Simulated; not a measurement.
# NiMn3N, PBE0: a self-consistent calculation at fixed positions

Program: an electronic-structure code (development build), plane waves with its own PAW datasets. The cell is strained, with displaced atoms. It was generated, and needn't be a real material.

## Input

Lengths are in Å, energies in eV and positions fractional. Keys for the starting density, mixing and convergence are left out.

```yaml
crystal:
  lattice:
    - [3.828861, 0.012935, 0.032197]
    - [0.012935, 3.842924, 0.031056]
    - [0.032197, 0.031056, 3.856837]
  atoms:
    - { symbol: Ni, position: [0.980419, 0.01827, 0.916304], spin: 2.0 }
    - { symbol: Mn, position: [0.981648, 0.480148, 0.51969], spin: -4.5 }
    - { symbol: Mn, position: [0.447047, 0.043044, 0.476507], spin: 4.5 }
    - { symbol: Mn, position: [0.500222, 0.60113, 0.011777], spin: -4.5 }
    - { symbol: "N", position: [0.560833, 0.466478, 0.49507] }
kpoints:
  mp_grid: { grid: [5, 5, 5], shift: [0, 0, 0] }
magnetization:
  spin_polarized: true
scf:
  occupations: { method: gaussian, width: 0.0107 }
hamiltonian:
  pseudopotentials: { kind: paw }
  xc: pbe0
basis:
  ecutwfc: 420
```

## Result

- Free energy: -17914.7998 eV per cell, -3582.9600 eV per atom (its zero depends on the PAW datasets)
- Energy extrapolated to zero smearing: -17914.7998 eV per cell
- Valence electrons: 68
- k-points at the start of the run: 63
- Spin: collinear
- Total spin moment of the cell: about -4.6 μB

Electrons near each atom are the smooth valence density's integral over a sphere (radii in Å: Ni 1.38, Mn 1.40, N 1.02). The spheres may overlap, only waves up to 11 Å⁻¹ are summed, and the values aren't ionic charges. The spin moments are the program's own, from other spheres that don't overlap.

| Atom | Electrons | Spin moment, μB |
|---|---|---|
| Ni 1 | 17.85 | -0.59 |
| Mn 2 | 15.55 | -2.72 |
| Mn 3 | 15.31 | 2.80 |
| Mn 4 | 14.78 | -3.51 |
| N 5 | 5.59 | 0.03 |

Long-wave Fourier components of the smooth valence density, as the integral over the cell of the density times exp(-iG·r), in electrons:

| h k l | d, Å | Re | Im |
|---|---|---|---|
| 0 0 1 | 3.856 | -2.45 | 6.36 |
| 0 1 0 | 3.842 | 1.43 | -0.20 |
| 1 0 0 | 3.828 | 0.20 | 0.85 |
| 0 1 1 | 2.744 | 7.71 | 13.7 |
| 1 0 1 | 2.740 | 2.50 | 12.1 |
| 1 1 0 | 2.721 | 4.72 | -9.18 |
| 1 -1 0 | 2.703 | 5.31 | 1.53 |
| 0 1 -1 | 2.700 | 5.81 | 4.34 |
| 1 0 -1 | 2.694 | 5.19 | -7.64 |
| 1 1 1 | 2.248 | 30.2 | 3.45 |
| 1 -1 1 | 2.214 | 27.3 | 18.2 |
| 1 -1 -1 | 2.213 | 30.7 | 8.22 |
| 1 1 -1 | 2.199 | 30.2 | -7.24 |
| 0 0 2 | 1.928 | 28.1 | 8.27 |

This state isn't known to be the ground state.
